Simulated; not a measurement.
# Na2Ag2Cl6, LC-ωPBE: a self-consistent calculation at fixed positions

Program: an electronic-structure code (development build), plane waves with its own PAW datasets. The cell is a known structure type with other elements put in, then strained and with its atoms displaced. It was generated, and needn't be a real material.

## Input

Lengths are in Å, energies in eV and positions fractional. Keys for the starting density, mixing and convergence are left out.

```yaml
crystal:
  lattice:
    - [6.666792, -0.166368, 0.063651]
    - [-3.477475, 5.85917, -0.079917]
    - [-3.32146, 1.956199, 6.270891]
  atoms:
    - { symbol: Na, position: [0.154189, 0.852565, 0.421834] }
    - { symbol: Na, position: [0.857024, 0.144765, 0.554121] }
    - { symbol: Ag, position: [0.333132, 0.667505, 0.024755] }
    - { symbol: Ag, position: [0.668402, 0.362762, 0.98469] }
    - { symbol: Cl, position: [0.468839, 0.919521, 0.2386] }
    - { symbol: Cl, position: [0.051615, 0.300986, 0.226992] }
    - { symbol: Cl, position: [0.716379, 0.551378, 0.246339] }
    - { symbol: Cl, position: [0.563992, 0.075868, 0.774228] }
    - { symbol: Cl, position: [0.914474, 0.703076, 0.7647] }
    - { symbol: Cl, position: [0.297907, 0.479208, 0.774407] }
kpoints:
  mp_grid: { grid: [2, 2, 2], shift: [0, 0, 0] }
magnetization:
  spin_polarized: false
scf:
  occupations: { method: gaussian, width: 0.1722 }
hamiltonian:
  pseudopotentials: { kind: paw }
  xc: lc_wpbe
basis:
  ecutwfc: 420
```

## Result

The hybrid ran on the mesh above. Its free energy and density were then corrected to a 4×3×3 mesh, by adding the change that a PBE run showed between the two meshes.

- Free energy: -24647.0359 eV per cell, -2464.7036 eV per atom (its zero depends on the PAW datasets)
- Valence electrons: 98
- k-points at the start of the run: 8
- Spin: not polarised

Electrons near each atom are the smooth valence density's integral over a sphere (radii in Å: Na 1.40, Ag 1.40, Cl 1.28). The spheres may overlap, only waves up to 11 Å⁻¹ are summed, and the values aren't ionic charges.

| Atom | Electrons |
|---|---|
| Na 1 | 8.20 |
| Na 2 | 8.20 |
| Ag 3 | 17.88 |
| Ag 4 | 18.02 |
| Cl 5 | 6.20 |
| Cl 6 | 6.26 |
| Cl 7 | 6.27 |
| Cl 8 | 6.15 |
| Cl 9 | 6.29 |
| Cl 10 | 6.21 |

Long-wave Fourier components of the smooth valence density, as its integral over the cell times exp(-iG·r), in electrons:

| h k l | d, Å | Re | Im |
|---|---|---|---|
| 0 0 1 | 6.317 | 22.8 | -2.18 |
| 1 -1 -1 | 5.591 | -11.5 | -2.87 |
| 0 1 0 | 5.545 | -14.0 | 3.16 |
| 1 0 0 | 5.424 | -10.2 | 2.33 |
| 1 -1 0 | 5.062 | -22.1 | 0.45 |
| 0 1 1 | 4.894 | -21.4 | 1.01 |
| 1 0 -1 | 4.835 | -18.5 | 0.28 |
| 0 1 -1 | 3.691 | -29.3 | 1.46 |
| 1 -1 -2 | 3.650 | -28.0 | -1.25 |
| 1 0 1 | 3.644 | -27.0 | -0.59 |
| 1 -2 -1 | 3.405 | 28.4 | 3.18 |
| 2 -1 -1 | 3.330 | 29.3 | -0.63 |
| 1 1 0 | 3.262 | 29.4 | -3.09 |
| 1 -1 1 | 3.224 | -8.23 | 0.41 |

This state isn't known to be the ground state.
